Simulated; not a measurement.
# O2Er2Se, BLYP: a self-consistent calculation at fixed positions

Program: an electronic-structure code (development build), plane waves with its own PAW datasets. The cell matches entry 2310837 of the Crystallography Open Database, at 0.990 times its volume per atom.

## Input

Lengths are in Å, energies in eV and positions fractional. Keys for the starting density, mixing and convergence are left out.

```yaml
crystal:
  lattice:
    - [3.778994, 0.0, 0.0]
    - [-1.889497, 3.272706, 0.0]
    - [0.0, 0.0, 6.719872]
  atoms:
    - { symbol: O, position: [0.3333, 0.6667, 0.62] }
    - { symbol: O, position: [0.6667, 0.3333, 0.38] }
    - { symbol: Er, position: [0.3333, 0.6667, 0.29] }
    - { symbol: Er, position: [0.6667, 0.3333, 0.71] }
    - { symbol: Se, position: [0.0, 0.0, 0.0] }
kpoints:
  mp_grid: { grid: [6, 6, 3], shift: [0.0, 0.0, 0.0] }
magnetization:
  spin_polarized: false
scf:
  occupations: { method: fermi_dirac, width: 0.0323 }
  lower_state_search: "off"
hamiltonian:
  pseudopotentials: { kind: paw }
  xc: blyp
basis:
  ecutwfc: 420
```

## Result

- Free energy: -30844.4387 eV per cell, -6168.8877 eV per atom (its zero depends on the PAW datasets)
- Energy extrapolated to zero smearing: -30844.3731 eV per cell
- Valence electrons: 72
- k-points at the start of the run: 34
- Spin: not polarised

Electrons near each atom are the smooth valence density's integral over a sphere (radii in Å: O 0.95, Er 1.40, Se 1.40). The spheres may overlap, only waves up to 11 Å⁻¹ are summed, and the values aren't ionic charges.

| Atom | Electrons |
|---|---|
| O 1 | 5.72 |
| O 2 | 5.72 |
| Er 3 | 20.15 |
| Er 4 | 20.15 |
| Se 5 | 15.21 |

Long-wave Fourier components of the smooth valence density, as its integral over the cell times exp(-iG·r), in electrons:

| h k l | d, Å | Re | Im |
|---|---|---|---|
| 0 0 1 | 6.720 | -3.47 | 0.00 |
| 0 0 2 | 3.360 | -14.9 | 0.00 |
| 0 1 0 | 3.273 | -8.60 | 0.00 |
| 1 0 0 | 3.273 | -8.60 | 0.00 |
| 1 -1 0 | 3.273 | -8.62 | 0.00 |
| 0 1 1 | 2.942 | 36.4 | 0.00 |
| 0 1 -1 | 2.942 | -1.02 | 0.00 |
| 1 0 1 | 2.942 | -1.02 | 0.00 |
| 1 0 -1 | 2.942 | 36.4 | 0.00 |
| 1 -1 1 | 2.942 | 36.4 | 0.00 |
| 1 -1 -1 | 2.942 | -1.00 | 0.00 |
| 0 1 2 | 2.344 | 15.7 | 0.00 |
| 0 1 -2 | 2.344 | 23.0 | 0.00 |
| 1 0 2 | 2.344 | 23.0 | 0.00 |

This state isn't known to be the ground state.
